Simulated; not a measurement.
# O2La2, Hartree-Fock: a self-consistent calculation at fixed positions

Program: an electronic-structure code (development build), plane waves with its own PAW datasets. The cell is a known structure type with other elements put in, at an estimated volume. It was generated, and needn't be a real material.

## Input

Lengths are in Å, energies in eV and positions fractional. Keys for the starting density, mixing and convergence are left out.

```yaml
crystal:
  lattice:
    - [3.61631, 0.0, 0.0]
    - [-1.808155, 3.131817, 0.0]
    - [0.0, 0.0, 9.605461]
  atoms:
    - { symbol: O, position: [0.0, 0.0, 0.5] }
    - { symbol: O, position: [0.3333, 0.6667, 0.0] }
    - { symbol: La, position: [0.0, 0.0, 0.0] }
    - { symbol: La, position: [0.3333, 0.6667, 0.5] }
kpoints:
  mp_grid: { grid: [4, 4, 1], shift: [0, 0, 0] }
magnetization:
  spin_polarized: false
scf:
  occupations: { method: fermi_dirac }
hamiltonian:
  pseudopotentials: { kind: paw }
  xc: hf
basis:
  ecutwfc: 420
```

## Result

The hybrid ran on the mesh above. Its free energy and density were then corrected to a 6×6×2 mesh, by adding the change that a PBE run showed between the two meshes.

- Free energy: -13479.4057 eV per cell, -3369.8514 eV per atom (its zero depends on the PAW datasets)
- Valence electrons: 34
- k-points at the start of the run: 7
- Spin: not polarised

Electrons near each atom are the smooth valence density's integral over a sphere (radii in Å: O 0.95, La 1.40). The spheres may overlap, only waves up to 11 Å⁻¹ are summed, and the values aren't ionic charges.

| Atom | Electrons |
|---|---|
| O 1 | 6.08 |
| O 2 | 6.08 |
| La 3 | 8.55 |
| La 4 | 8.55 |

Long-wave Fourier components of the smooth valence density, as its integral over the cell times exp(-iG·r), in electrons:

| h k l | d, Å | Re | Im |
|---|---|---|---|
| 0 0 2 | 4.803 | 24.7 | 0.00 |
| 0 1 0 | 3.132 | 4.59 | 7.95 |
| 1 0 0 | 3.132 | 4.59 | -7.95 |
| 1 -1 0 | 3.132 | 4.58 | 7.93 |
| 0 1 1 | 2.978 | -1.10 | 0.64 |
| 0 1 -1 | 2.978 | -1.10 | 0.64 |
| 1 0 1 | 2.978 | -1.10 | -0.64 |
| 1 0 -1 | 2.978 | -1.10 | -0.64 |
| 1 -1 1 | 2.978 | -1.10 | 0.64 |
| 1 -1 -1 | 2.978 | -1.10 | 0.64 |
| 0 1 2 | 2.623 | 3.75 | 6.49 |
| 0 1 -2 | 2.623 | 3.75 | 6.49 |
| 1 0 2 | 2.623 | 3.75 | -6.49 |
| 1 0 -2 | 2.623 | 3.75 | -6.49 |

This state isn't known to be the ground state.
